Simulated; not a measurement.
# Cu2La2Se2O2, r2SCAN: a self-consistent calculation at fixed positions

Program: an electronic-structure code (development build), plane waves with its own PAW datasets. The cell is strained, with displaced atoms. It was generated, and needn't be a real material.

## Input

Lengths are in Å, energies in eV and positions fractional. Keys for the starting density, mixing and convergence are left out.

```yaml
crystal:
  lattice:
    - [3.957505, -0.04769, 0.047445]
    - [-0.04769, 3.997612, 0.07887]
    - [0.102628, 0.170601, 8.876583]
  atoms:
    - { symbol: Cu, position: [0.204115, 0.768894, 0.487886] }
    - { symbol: Cu, position: [0.75756, 0.234353, 0.51371] }
    - { symbol: La, position: [0.271889, 0.255407, 0.137614] }
    - { symbol: La, position: [0.746829, 0.756511, 0.859255] }
    - { symbol: Se, position: [0.28029, 0.23711, 0.670872] }
    - { symbol: Se, position: [0.74929, 0.766602, 0.33883] }
    - { symbol: O, position: [0.262532, 0.744383, 0.002396] }
    - { symbol: O, position: [0.758364, 0.258505, 0.993251] }
kpoints:
  mp_grid: { grid: [5, 5, 2], shift: [0.0, 0.5, 0.0] }
magnetization:
  spin_polarized: true
scf:
  occupations: { method: methfessel_paxton, width: 0.0138 }
hamiltonian:
  pseudopotentials: { kind: paw }
  xc: r2scan
basis:
  ecutwfc: 500
```

## Result

- Free energy: -37897.4363 eV per cell, -4737.1795 eV per atom (its zero depends on the PAW datasets)
- Energy extrapolated to zero smearing: -37897.4363 eV per cell
- Valence electrons: 104
- k-points at the start of the run: 26
- Spin: collinear, with every site's spin moment under 0.01 μB

Electrons near each atom are the smooth valence density's integral over a sphere (radii in Å: Cu 1.40, La 1.40, Se 1.40, O 0.95). The spheres may overlap, only waves up to 11 Å⁻¹ are summed, and the values aren't ionic charges.

| Atom | Electrons |
|---|---|
| Cu 1 | 18.70 |
| Cu 2 | 18.69 |
| La 3 | 8.31 |
| La 4 | 8.33 |
| Se 5 | 15.28 |
| Se 6 | 15.32 |
| O 7 | 5.78 |
| O 8 | 5.78 |

Long-wave Fourier components of the smooth valence density, as its integral over the cell times exp(-iG·r), in electrons:

| h k l | d, Å | Re | Im |
|---|---|---|---|
| 0 0 1 | 8.870 | -27.9 | 0.94 |
| 0 0 2 | 4.435 | 28.3 | 0.73 |
| 0 1 0 | 3.994 | 5.48 | -0.06 |
| 1 0 0 | 3.956 | 1.86 | 0.95 |
| 0 1 1 | 3.697 | 10.7 | -0.59 |
| 1 0 1 | 3.646 | 5.22 | -3.20 |
| 0 1 -1 | 3.590 | -20.6 | -0.74 |
| 1 0 -1 | 3.581 | -14.7 | 0.37 |
| 0 1 2 | 3.028 | -29.6 | 1.62 |
| 1 0 2 | 2.988 | -16.6 | 4.11 |
| 0 0 3 | 2.957 | -4.38 | -1.40 |
| 1 0 -2 | 2.917 | 27.7 | -1.23 |
| 0 1 -2 | 2.912 | 31.8 | 0.46 |
| 1 -1 0 | 2.846 | -8.05 | -4.94 |

This state isn't known to be the ground state.
